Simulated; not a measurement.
# Sr2V, HSE06: a self-consistent calculation at fixed positions

Program: an electronic-structure code (development build), plane waves with its own PAW datasets. The cell is a known structure type with other elements put in, at an estimated volume. It was generated, and needn't be a real material.

## Input

Lengths are in Å, energies in eV and positions fractional. Keys for the starting density, mixing and convergence are left out.

```yaml
crystal:
  lattice:
    - [1.948952, 3.375684, 0.0]
    - [-1.948952, 3.375684, 0.0]
    - [-1.948952, 1.125224, 6.765199]
  atoms:
    - { symbol: Sr, position: [0.2639, 0.4722, 0.7917] }
    - { symbol: Sr, position: [0.7361, 0.5278, 0.2083] }
    - { symbol: V, position: [0.0, 0.0, 0.0] }
kpoints:
  mp_grid: { grid: [3, 3, 2], shift: [0, 0, 0] }
magnetization:
  spin_polarized: false
scf:
  occupations: { method: cold, width: 0.0433 }
hamiltonian:
  pseudopotentials: { kind: paw }
  xc: hse06
basis:
  ecutwfc: 420
```

## Result

The hybrid ran on the mesh above. Its free energy and density were then corrected to a 5×6×3 mesh, by adding the change that a PBE run showed between the two meshes.

- Free energy: -9998.3132 eV per cell, -3332.7711 eV per atom (its zero depends on the PAW datasets)
- Valence electrons: 33
- k-points at the start of the run: 8
- Spin: not polarised

Electrons near each atom are the smooth valence density's integral over a sphere (radii in Å: Sr 1.40, V 1.40). The spheres may overlap, only waves up to 11 Å⁻¹ are summed, and the values aren't ionic charges.

| Atom | Electrons |
|---|---|
| Sr 1 | 8.28 |
| Sr 2 | 8.28 |
| V 3 | 12.35 |

Long-wave Fourier components of the smooth valence density, as its integral over the cell times exp(-iG·r), in electrons:

| h k l | d, Å | Re | Im |
|---|---|---|---|
| 0 0 1 | 6.765 | 16.2 | 0.00 |
| 0 0 2 | 3.383 | -0.05 | 0.00 |
| 1 0 0 | 3.330 | 8.05 | 0.00 |
| 0 1 1 | 3.330 | 8.05 | 0.00 |
| 1 1 0 | 3.330 | 8.05 | 0.00 |
| 1 0 -1 | 3.203 | -0.95 | 0.00 |
| 0 1 0 | 3.203 | -0.93 | 0.00 |
| 1 1 1 | 3.203 | -0.95 | 0.00 |
| 0 1 2 | 2.811 | 15.7 | 0.00 |
| 1 0 1 | 2.811 | 15.7 | 0.00 |
| 1 1 -1 | 2.811 | 15.7 | 0.00 |
| 1 0 -2 | 2.595 | 4.29 | 0.00 |
| 0 1 -1 | 2.595 | 4.31 | 0.00 |
| 1 1 2 | 2.595 | 4.29 | 0.00 |

This state isn't known to be the ground state.
